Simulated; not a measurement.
# SrF2, PBE: a self-consistent calculation at fixed positions

Program: an electronic-structure code (development build), plane waves with its own PAW datasets. The cell matches entry 9016413 of the Crystallography Open Database, at 1.012 times its volume per atom.

## Input

Lengths are in Å, energies in eV and positions fractional. Keys for the starting density, mixing and convergence are left out.

```yaml
crystal:
  lattice:
    - [0.0, 2.867668, 2.867668]
    - [2.867668, 0.0, 2.867668]
    - [2.867668, 2.867668, 0.0]
  atoms:
    - { symbol: Sr, position: [0.0, 0.0, 0.0] }
    - { symbol: F, position: [0.25, 0.25, 0.25] }
    - { symbol: F, position: [0.75, 0.75, 0.75] }
kpoints:
  mp_grid: { grid: [5, 5, 5], shift: [0.0, 0.0, 0.0] }
magnetization:
  spin_polarized: false
scf:
  occupations: { method: fermi_dirac }
  lower_state_search: "off"
hamiltonian:
  pseudopotentials: { kind: paw }
  xc: pbe
basis:
  ecutwfc: 420
```

## Result

- Free energy: -5167.1603 eV per cell, -1722.3868 eV per atom (its zero depends on the PAW datasets)
- Energy extrapolated to zero smearing: -5167.1603 eV per cell
- Valence electrons: 24
- k-points at the start of the run: 10
- Spin: not polarised

Electrons near each atom are the smooth valence density's integral over a sphere (radii in Å: Sr 1.40, F 0.96). The spheres may overlap, only waves up to 11 Å⁻¹ are summed, and the values aren't ionic charges.

| Atom | Electrons |
|---|---|
| Sr 1 | 8.09 |
| F 2 | 6.73 |
| F 3 | 6.73 |

Long-wave Fourier components of the smooth valence density, as its integral over the cell times exp(-iG·r), in electrons:

| h k l | d, Å | Re | Im |
|---|---|---|---|
| 0 0 1 | 3.311 | 5.25 | 0.00 |
| 0 1 0 | 3.311 | 5.25 | 0.00 |
| 1 0 0 | 3.311 | 5.25 | 0.00 |
| 1 1 1 | 3.311 | 5.25 | 0.00 |
| 0 1 1 | 2.868 | -6.43 | 0.00 |
| 1 0 1 | 2.868 | -6.43 | 0.00 |
| 1 1 0 | 2.868 | -6.43 | 0.00 |
| 0 1 -1 | 2.028 | 10.5 | 0.00 |
| 1 0 -1 | 2.028 | 10.5 | 0.00 |
| 1 1 2 | 2.028 | 10.5 | 0.00 |
| 1 2 1 | 2.028 | 10.5 | 0.00 |
| 1 -1 0 | 2.028 | 10.5 | 0.00 |
| 2 1 1 | 2.028 | 10.5 | 0.00 |
| 0 1 2 | 1.729 | 1.49 | 0.00 |

This state isn't known to be the ground state.
